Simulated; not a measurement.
# BK4Bi2, r2SCAN with spin-orbit coupling: a self-consistent calculation at fixed positions

Program: an electronic-structure code (development build), plane waves with its own PAW datasets. The cell is a known structure type with other elements put in, then strained and with its atoms displaced. It was generated, and needn't be a real material.

## Input

Lengths are in Å, energies in eV and positions fractional. Keys for the starting density, mixing and convergence are left out.

```yaml
crystal:
  lattice:
    - [3.131999, 5.350786, 0.045004]
    - [-2.828269, 5.175428, 0.143143]
    - [-0.249816, -3.344285, 9.00903]
  atoms:
    - { symbol: B, position: [0.99779, 0.999535, 0.999305] }
    - { symbol: K, position: [0.373197, 0.378098, 0.130929] }
    - { symbol: K, position: [0.622134, 0.623066, 0.871309] }
    - { symbol: Bi, position: [0.078158, 0.090092, 0.242465] }
    - { symbol: Bi, position: [0.917597, 0.935165, 0.767006] }
    - { symbol: K, position: [0.214146, 0.212418, 0.61832] }
    - { symbol: K, position: [0.810077, 0.778343, 0.378209] }
kpoints:
  mp_grid: { grid: [4, 4, 2], shift: [0.0, 0.0, 0.0] }
magnetization:
  noncollinear: true
  spin_orbit: true
scf:
  occupations: { method: fermi_dirac }
hamiltonian:
  pseudopotentials: { kind: paw_fr }
  xc: r2scan
basis:
  ecutwfc: 500
```

## Result

- Free energy: -31079.7870 eV per cell, -4439.9696 eV per atom (its zero depends on the PAW datasets)
- Energy extrapolated to zero smearing: -31079.7457 eV per cell
- Valence electrons: 69
- k-points at the start of the run: 20
- Spin: spinor wavefunctions, with every site's spin moment under 0.01 μB

Electrons near each atom are the smooth valence density's integral over a sphere (radii in Å: B 1.15, K 1.40, Bi 1.40). The spheres may overlap, only waves up to 11 Å⁻¹ are summed, and the values aren't ionic charges.

| Atom | Electrons |
|---|---|
| B 1 | 2.60 |
| K 2 | 7.82 |
| K 3 | 7.82 |
| Bi 4 | 13.06 |
| Bi 5 | 13.11 |
| K 6 | 7.83 |
| K 7 | 7.83 |

Long-wave Fourier components of the smooth valence density, as its integral over the cell times exp(-iG·r), in electrons:

| h k l | d, Å | Re | Im |
|---|---|---|---|
| 0 0 1 | 9.063 | 4.17 | -0.28 |
| 1 0 0 | 5.204 | 17.5 | -0.15 |
| 1 1 -1 | 5.123 | 17.4 | -1.15 |
| 0 1 0 | 5.009 | 15.9 | -1.52 |
| 1 0 -1 | 4.969 | 3.71 | 1.63 |
| 1 1 0 | 4.963 | 3.47 | -0.24 |
| 0 1 -1 | 4.663 | 3.59 | -0.80 |
| 0 0 2 | 4.532 | -20.0 | 1.36 |
| 1 0 1 | 4.163 | -13.9 | -0.28 |
| 0 1 1 | 4.149 | -12.5 | 1.32 |
| 1 1 -2 | 4.083 | -13.8 | -0.61 |
| 1 1 1 | 3.851 | 6.71 | 1.17 |
| 1 0 -2 | 3.823 | 6.72 | -2.02 |
| 0 1 -2 | 3.617 | 6.56 | 0.46 |

This state isn't known to be the ground state.
